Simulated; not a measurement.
# KAs4O6Br, a composed functional: a self-consistent calculation at fixed positions

Program: an electronic-structure code (development build), plane waves with its own PAW datasets. The cell is strained, with displaced atoms. It was generated, and needn't be a real material.

## Input

Lengths are in Å, energies in eV and positions fractional. Keys for the starting density, mixing and convergence are left out.

```yaml
crystal:
  lattice:
    - [5.283112, -0.010551, -0.027394]
    - [-2.650693, 4.621727, 0.006863]
    - [-0.046664, -0.013442, 9.01292]
  atoms:
    - { symbol: K, position: [0.990894, 0.977173, 0.511461] }
    - { symbol: As, position: [0.314085, 0.639814, 0.207419] }
    - { symbol: As, position: [0.66533, 0.341983, 0.214565] }
    - { symbol: As, position: [0.3704, 0.678515, 0.78471] }
    - { symbol: As, position: [0.654547, 0.353382, 0.802873] }
    - { symbol: O, position: [0.488387, 0.958387, 0.311783] }
    - { symbol: O, position: [0.481393, 0.465513, 0.314593] }
    - { symbol: O, position: [0.041962, 0.518144, 0.313819] }
    - { symbol: O, position: [0.016893, 0.502028, 0.692355] }
    - { symbol: O, position: [0.494022, 0.487342, 0.690557] }
    - { symbol: O, position: [0.510146, 0.043534, 0.697143] }
    - { symbol: Br, position: [0.001164, 0.034292, 0.998654] }
kpoints:
  mp_grid: { grid: [4, 4, 2], shift: [0.0, 0.0, 0.0] }
magnetization:
  spin_polarized: false
scf:
  occupations: { method: fermi_dirac }
  lower_state_search: "off"
hamiltonian:
  pseudopotentials: { kind: paw }
  xc: { exchange: { rpbe: 0.72, pbe: 0.28 }, correlation: pbe }
basis:
  ecutwfc: 420
```

## Result

- Free energy: -27180.6198 eV per cell, -2265.0516 eV per atom (its zero depends on the PAW datasets)
- Energy extrapolated to zero smearing: -27180.6198 eV per cell
- Valence electrons: 112
- k-points at the start of the run: 20
- Spin: not polarised

Electrons near each atom are the smooth valence density's integral over a sphere (radii in Å: K 1.40, As 1.40, O 0.95, Br 1.40). The spheres may overlap, only waves up to 11 Å⁻¹ are summed, and the values aren't ionic charges.

| Atom | Electrons |
|---|---|
| K 1 | 7.78 |
| As 2 | 15.97 |
| As 3 | 14.81 |
| As 4 | 15.23 |
| As 5 | 15.38 |
| O 6 | 5.76 |
| O 7 | 5.86 |
| O 8 | 5.95 |
| O 9 | 5.72 |
| O 10 | 5.98 |
| O 11 | 5.83 |
| Br 12 | 6.05 |

Long-wave Fourier components of the smooth valence density, as its integral over the cell times exp(-iG·r), in electrons:

| h k l | d, Å | Re | Im |
|---|---|---|---|
| 0 0 1 | 9.012 | -0.09 | 0.66 |
| 0 1 0 | 4.616 | -26.5 | -0.58 |
| 1 -1 0 | 4.593 | -18.2 | 0.68 |
| 1 0 0 | 4.577 | -25.3 | -2.07 |
| 0 0 2 | 4.506 | -53.0 | 1.32 |
| 0 1 -1 | 4.114 | -4.64 | -4.08 |
| 1 -1 -1 | 4.105 | -4.73 | -2.49 |
| 0 1 1 | 4.104 | -4.56 | 0.00 |
| 1 0 -1 | 4.099 | -1.42 | 4.62 |
| 1 -1 1 | 4.080 | -1.49 | 3.51 |
| 1 0 1 | 4.064 | -7.73 | -1.87 |
| 0 1 -2 | 3.229 | 34.5 | 0.37 |
| 1 -1 -2 | 3.229 | 28.1 | -0.32 |
| 1 0 -2 | 3.228 | 36.4 | 5.76 |

This state isn't known to be the ground state.
